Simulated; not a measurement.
# Rb, a composed functional: a self-consistent calculation at fixed positions

Program: an electronic-structure code (development build), plane waves with its own PAW datasets. The cell is a known structure type with other elements put in, then strained and with its atoms displaced. It was generated, and needn't be a real material.

## Input

Lengths are in Å, energies in eV and positions fractional. Keys for the starting density, mixing and convergence are left out.

```yaml
crystal:
  lattice:
    - [-0.005507, 2.796307, 2.790629]
    - [2.793307, -0.006595, 2.791717]
    - [2.782823, 2.78691, 0.003889]
  atoms:
    - { symbol: Rb, position: [0.029999, 0.978748, 0.976033] }
kpoints:
  mp_grid: { grid: [3, 3, 3], shift: [0, 0, 0] }
magnetization:
  spin_polarized: false
scf:
  occupations: { method: fermi_dirac, width: 0.0112 }
hamiltonian:
  pseudopotentials: { kind: paw }
  xc:
    exchange: hjs_pbesol
    correlation: pbesol
    exx: { coeff: 0.3, omega: 0.275 }
basis:
  ecutwfc: 420
```

## Result

The hybrid ran on the mesh above. Its free energy and density were then corrected to a 6×6×6 mesh, by adding the change that a PBEsol run showed between the two meshes.

- Free energy: -3236.1234 eV per cell, -3236.1234 eV per atom (its zero depends on the PAW datasets)
- Valence electrons: 9
- k-points at the start of the run: 14
- Spin: not polarised

Electrons near each atom are the smooth valence density's integral over a sphere (radii in Å: Rb 1.40). The spheres may overlap, only waves up to 11 Å⁻¹ are summed, and the values aren't ionic charges.

| Atom | Electrons |
|---|---|
| Rb 1 | 7.49 |

Long-wave Fourier components of the smooth valence density, as its integral over the cell times exp(-iG·r), in electrons:

| h k l | d, Å | Re | Im |
|---|---|---|---|
| 0 1 0 | 3.231 | 4.45 | 0.60 |
| 1 0 0 | 3.229 | 4.40 | -0.84 |
| 1 1 1 | 3.220 | 4.45 | 0.43 |
| 0 0 1 | 3.214 | 4.41 | 0.67 |
| 1 0 1 | 2.795 | 3.77 | -0.14 |
| 0 1 1 | 2.791 | 3.62 | 1.06 |
| 1 1 0 | 2.789 | 3.73 | -0.20 |
| 1 -1 0 | 1.980 | 1.69 | -0.56 |
| 2 1 1 | 1.975 | 1.77 | -0.17 |
| 1 2 1 | 1.975 | 1.73 | 0.40 |
| 0 1 -1 | 1.973 | 1.77 | -0.03 |
| 1 0 -1 | 1.971 | 1.67 | -0.59 |
| 1 1 2 | 1.969 | 1.70 | 0.43 |
| 2 0 1 | 1.688 | 0.92 | -0.21 |

This state isn't known to be the ground state.
